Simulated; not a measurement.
# Y2Sr2Cu2S6, a composed functional: a self-consistent calculation at fixed positions

Program: an electronic-structure code (development build), plane waves with its own PAW datasets. The cell is a known structure type with other elements put in, at an estimated volume. It was generated, and needn't be a real material.

## Input

Lengths are in Å, energies in eV and positions fractional. Keys for the starting density, mixing and convergence are left out.

```yaml
crystal:
  lattice:
    - [3.989689, 0.0, 0.0]
    - [1.994844, -6.585539, 0.0]
    - [0.0, 0.0, -10.259322]
  atoms:
    - { symbol: "Y", position: [0.0, 0.0, 0.0] }
    - { symbol: "Y", position: [0.0, 0.0, 0.5] }
    - { symbol: Sr, position: [0.74764, 0.50472, 0.75] }
    - { symbol: Sr, position: [0.25236, 0.49528, 0.25] }
    - { symbol: Cu, position: [0.47116, 0.05768, 0.75] }
    - { symbol: Cu, position: [0.52884, 0.94232, 0.25] }
    - { symbol: S, position: [0.3642, 0.2716, 0.9342] }
    - { symbol: S, position: [0.6358, 0.7284, 0.4342] }
    - { symbol: S, position: [0.6358, 0.7284, 0.0658] }
    - { symbol: S, position: [0.3642, 0.2716, 0.5658] }
    - { symbol: S, position: [0.0755, 0.849, 0.75] }
    - { symbol: S, position: [0.9245, 0.151, 0.25] }
kpoints:
  mp_grid: { grid: [5, 3, 2], shift: [0.0, 0.5, 0.0] }
magnetization:
  spin_polarized: false
scf:
  occupations: { method: cold, width: 0.08 }
  lower_state_search: "off"
hamiltonian:
  pseudopotentials: { kind: paw }
  xc: { exchange: { slater: 0.33, rpw86: 0.67 }, correlation: pbesol }
basis:
  ecutwfc: 420
```

## Result

- Free energy: -33366.4562 eV per cell, -2780.5380 eV per atom (its zero depends on the PAW datasets)
- Energy extrapolated to zero smearing: -33366.4562 eV per cell
- Valence electrons: 116
- k-points at the start of the run: 16
- Spin: not polarised

Electrons near each atom are the smooth valence density's integral over a sphere (radii in Å: Y 1.40, Sr 1.40, Cu 1.40, S 1.32). The spheres may overlap, only waves up to 11 Å⁻¹ are summed, and the values aren't ionic charges.

| Atom | Electrons |
|---|---|
| Y 1 | 8.85 |
| Y 2 | 8.85 |
| Sr 3 | 8.00 |
| Sr 4 | 8.00 |
| Cu 5 | 18.64 |
| Cu 6 | 18.64 |
| S 7 | 5.37 |
| S 8 | 5.37 |
| S 9 | 5.37 |
| S 10 | 5.37 |
| S 11 | 5.45 |
| S 12 | 5.45 |

Long-wave Fourier components of the smooth valence density, as the integral over the cell of the density times exp(-iG·r), in electrons:

| h k l | d, Å | Re | Im |
|---|---|---|---|
| 0 1 0 | 6.585 | 38.4 | 0.00 |
| 0 1 1 | 5.542 | 11.8 | 0.00 |
| 0 1 -1 | 5.542 | -11.8 | 0.00 |
| 0 0 2 | 5.130 | -29.1 | 0.00 |
| 0 1 2 | 4.047 | -10.2 | 0.00 |
| 0 1 -2 | 4.047 | -10.2 | 0.00 |
| 1 0 0 | 3.818 | -21.6 | 0.00 |
| 1 1 0 | 3.818 | -21.6 | 0.00 |
| 1 0 1 | 3.579 | 1.96 | 0.00 |
| 1 0 -1 | 3.579 | -1.96 | 0.00 |
| 1 1 1 | 3.579 | -1.96 | 0.00 |
| 1 1 -1 | 3.579 | 1.96 | 0.00 |
| 0 2 0 | 3.293 | 30.4 | 0.00 |
| 0 2 1 | 3.135 | 13.6 | 0.00 |

This state isn't known to be the ground state.
